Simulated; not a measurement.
# K4O6Pb4, revPBE: a self-consistent calculation at fixed positions

Program: an electronic-structure code (development build), plane waves with its own PAW datasets. The cell is a slab in vacuum. It was generated, and needn't be a real material.

## Input

Lengths are in Å, energies in eV and positions fractional. Keys for the starting density, mixing and convergence are left out.

```yaml
crystal:
  lattice:
    - [7.480686, 0.0, 0.0]
    - [-2.683038, 6.993113, 0.0]
    - [0.0, 0.0, 14.117014]
  atoms:
    - { symbol: K, position: [0.584947, 0.622419, 0.398794] }
    - { symbol: K, position: [0.33354, 0.852751, 0.14477] }
    - { symbol: K, position: [0.011336, 0.106586, 0.379474] }
    - { symbol: K, position: [0.81418, 0.287233, 0.163371] }
    - { symbol: O, position: [0.170404, 0.466306, 0.069661] }
    - { symbol: O, position: [0.709181, 0.920074, 0.035771] }
    - { symbol: O, position: [0.084831, 0.066975, 0.17968] }
    - { symbol: O, position: [0.792321, 0.372007, 0.362552] }
    - { symbol: O, position: [0.484379, 0.242589, 0.050618] }
    - { symbol: O, position: [0.645317, 0.922129, 0.268855] }
    - { symbol: Pb, position: [0.322684, 0.337654, 0.167655] }
    - { symbol: Pb, position: [0.07142, 0.610267, 0.37585] }
    - { symbol: Pb, position: [0.552461, 0.106008, 0.37625] }
    - { symbol: Pb, position: [0.816614, 0.822975, 0.160547] }
kpoints:
  mp_grid: { grid: [3, 3, 1], shift: [0.0, 0.5, 0.0] }
magnetization:
  spin_polarized: false
scf:
  occupations: { method: fermi_dirac }
  lower_state_search: "off"
hamiltonian:
  pseudopotentials: { kind: paw }
  xc: revpbe
basis:
  ecutwfc: 420
```

## Result

- Free energy: -57238.1068 eV per cell, -4088.4362 eV per atom (its zero depends on the PAW datasets)
- Energy extrapolated to zero smearing: -57237.8508 eV per cell
- Valence electrons: 128
- k-points at the start of the run: 5
- Spin: not polarised

Electrons near each atom are the smooth valence density's integral over a sphere (radii in Å: K 1.40, O 0.95, Pb 1.40). The spheres may overlap, only waves up to 11 Å⁻¹ are summed, and the values aren't ionic charges.

| Atom | Electrons |
|---|---|
| K 1 | 7.83 |
| K 2 | 7.83 |
| K 3 | 7.83 |
| K 4 | 7.84 |
| O 5 | 5.39 |
| O 6 | 5.37 |
| O 7 | 5.59 |
| O 8 | 5.58 |
| O 9 | 5.34 |
| O 10 | 5.54 |
| Pb 11 | 12.00 |
| Pb 12 | 11.95 |
| Pb 13 | 11.98 |
| Pb 14 | 12.03 |

Long-wave Fourier components of the smooth valence density, as its integral over the cell times exp(-iG·r), in electrons:

| h k l | d, Å | Re | Im |
|---|---|---|---|
| 0 0 1 | 14.117 | 6.69 | -88.9 |
| 0 0 2 | 7.059 | -10.6 | -3.76 |
| 0 1 0 | 6.993 | 8.69 | -8.12 |
| 1 0 0 | 6.984 | -2.23 | 9.84 |
| 0 1 1 | 6.266 | 0.39 | -10.7 |
| 0 1 -1 | 6.266 | 11.3 | 4.66 |
| 1 0 1 | 6.260 | 3.10 | -8.01 |
| 1 0 -1 | 6.260 | -10.2 | -5.42 |
| 1 -1 0 | 6.169 | -0.73 | 8.89 |
| 1 -1 1 | 5.652 | 20.4 | 6.28 |
| 1 -1 -1 | 5.652 | 9.18 | 7.78 |
| 0 1 2 | 4.968 | -8.75 | -5.85 |
| 0 1 -2 | 4.968 | -5.04 | 6.04 |
| 1 0 2 | 4.965 | -16.8 | -1.23 |

This state isn't known to be the ground state.
